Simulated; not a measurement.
# Pd5ZnSe, a composed functional: a self-consistent calculation at fixed positions

Program: an electronic-structure code (development build), plane waves with its own PAW datasets. The cell is disordered. It was generated, and needn't be a real material.

## Input

Lengths are in Å, energies in eV and positions fractional. Keys for the starting density, mixing and convergence are left out.

```yaml
crystal:
  lattice:
    - [4.536437, -0.027322, -0.43729]
    - [0.329315, 4.963941, -0.021647]
    - [0.685844, 0.36428, 5.260542]
  atoms:
    - { symbol: Pd, position: [0.981918, 0.874353, 0.966348] }
    - { symbol: Pd, position: [0.333223, 0.429187, 0.054298] }
    - { symbol: Pd, position: [0.831005, 0.748793, 0.514209] }
    - { symbol: Pd, position: [0.790908, 0.265453, 0.341133] }
    - { symbol: Pd, position: [0.327206, 0.961529, 0.337401] }
    - { symbol: Zn, position: [0.276606, 0.414196, 0.538635] }
    - { symbol: Se, position: [0.48033, 0.025416, 0.795134] }
kpoints:
  mp_grid: { grid: [4, 4, 4], shift: [0.0, 0.0, 0.0] }
magnetization:
  spin_polarized: false
scf:
  occupations: { method: tetrahedron }
  lower_state_search: "off"
hamiltonian:
  pseudopotentials: { kind: paw }
  xc: { exchange: { slater: 0.47, pbe: 0.53 }, correlation: pbe }
basis:
  ecutwfc: 420
```

## Result

- Free energy: -43120.7505 eV per cell, -6160.1072 eV per atom (its zero depends on the PAW datasets)
- Valence electrons: 118
- k-points at the start of the run: 36
- Spin: not polarised

Electrons near each atom are the smooth valence density's integral over a sphere (radii in Å: Pd 1.40, Zn 1.40, Se 1.40). The spheres may overlap, only waves up to 11 Å⁻¹ are summed, and the values aren't ionic charges.

| Atom | Electrons |
|---|---|
| Pd 1 | 17.25 |
| Pd 2 | 17.24 |
| Pd 3 | 17.38 |
| Pd 4 | 17.30 |
| Pd 5 | 17.40 |
| Zn 6 | 11.47 |
| Se 7 | 15.12 |

Long-wave Fourier components of the smooth valence density, as its integral over the cell times exp(-iG·r), in electrons:

| h k l | d, Å | Re | Im |
|---|---|---|---|
| 0 0 1 | 5.301 | -8.47 | -11.0 |
| 0 1 0 | 4.953 | 14.6 | 0.47 |
| 1 0 0 | 4.547 | -3.36 | -8.51 |
| 0 1 1 | 3.754 | -7.73 | 5.77 |
| 1 0 1 | 3.502 | -1.02 | -16.6 |
| 0 1 -1 | 3.498 | 13.1 | -5.26 |
| 1 1 0 | 3.451 | -8.30 | 20.9 |
| 1 0 -1 | 3.403 | 0.52 | -8.92 |
| 1 -1 0 | 3.257 | 4.94 | -10.6 |
| 1 1 1 | 2.991 | -0.22 | -2.69 |
| 1 -1 -1 | 2.808 | 9.40 | -5.54 |
| 1 1 -1 | 2.803 | 25.8 | 30.5 |
| 1 -1 1 | 2.744 | 8.81 | 7.54 |
| 0 0 2 | 2.651 | 17.3 | 16.4 |

This state isn't known to be the ground state.
